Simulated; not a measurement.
# Sb2Tm2, PBE: a self-consistent calculation at fixed positions

Program: an electronic-structure code (development build), plane waves with its own PAW datasets. The cell is a known structure type with other elements put in, at an estimated volume. It was generated, and needn't be a real material.

## Input

Lengths are in Å, energies in eV and positions fractional. Keys for the starting density, mixing and convergence are left out.

```yaml
crystal:
  lattice:
    - [2.93168284, 5.86336568, 2.93168284]
    - [2.93168284, 0.0, 2.93168284]
    - [-2.93168284, 0.0, 2.93168284]
  atoms:
    - { symbol: Sb, position: [0.0, 0.0, 0.0] }
    - { symbol: Sb, position: [0.5, 0.0, 0.5] }
    - { symbol: Tm, position: [0.0, 0.5, 0.5] }
    - { symbol: Tm, position: [0.5, 0.5, 0.0] }
kpoints:
  mp_grid: { grid: [3, 5, 4], shift: [0.5, 0.0, 0.0] }
magnetization:
  spin_polarized: true
scf:
  occupations: { method: fermi_dirac }
hamiltonian:
  pseudopotentials: { kind: paw }
  xc: pbe
basis:
  ecutwfc: 420
```

## Result

- Free energy: -38795.3074 eV per cell, -9698.8269 eV per atom (its zero depends on the PAW datasets)
- Energy extrapolated to zero smearing: -38795.0935 eV per cell
- Valence electrons: 76
- k-points at the start of the run: 31 (the crystal's symmetry wasn't imposed)
- Spin: collinear
- Total spin moment of the cell: about 0.0 μB

Electrons near each atom are the smooth valence density's integral over a sphere (radii in Å: Sb 1.40, Tm 1.40). The spheres may overlap, only waves up to 11 Å⁻¹ are summed, and the values aren't ionic charges. The spin moments are the program's own, from other spheres that don't overlap.

| Atom | Electrons | Spin moment, μB |
|---|---|---|
| Sb 1 | 13.45 | 0.00 |
| Sb 2 | 13.45 | 0.00 |
| Tm 3 | 20.97 | -1.48 |
| Tm 4 | 20.97 | 1.48 |

Long-wave Fourier components of the smooth valence density, as its integral over the cell times exp(-iG·r), in electrons:

| h k l | d, Å | Re | Im |
|---|---|---|---|
| 1 0 -1 | 3.385 | -13.9 | 0.00 |
| 0 1 0 | 3.385 | -13.9 | 0.00 |
| 1 0 1 | 3.385 | -13.9 | 0.00 |
| 2 1 0 | 3.385 | -13.9 | 0.00 |
| 1 1 1 | 2.932 | 48.4 | 0.00 |
| 1 1 -1 | 2.932 | 48.4 | 0.00 |
| 2 0 0 | 2.932 | 48.4 | 0.00 |
| 0 0 2 | 2.073 | 36.1 | 0.00 |
| 1 -1 -1 | 2.073 | 36.1 | 0.00 |
| 2 2 0 | 2.073 | 36.1 | 0.00 |
| 3 1 1 | 2.073 | 36.1 | 0.00 |
| 3 1 -1 | 2.073 | 36.1 | 0.00 |
| 1 -1 1 | 2.073 | 36.1 | 0.00 |
| 0 1 2 | 1.768 | -10.4 | 0.00 |

This state isn't known to be the ground state. An open f shell has many self-consistent states, and a run often ends in a higher one.
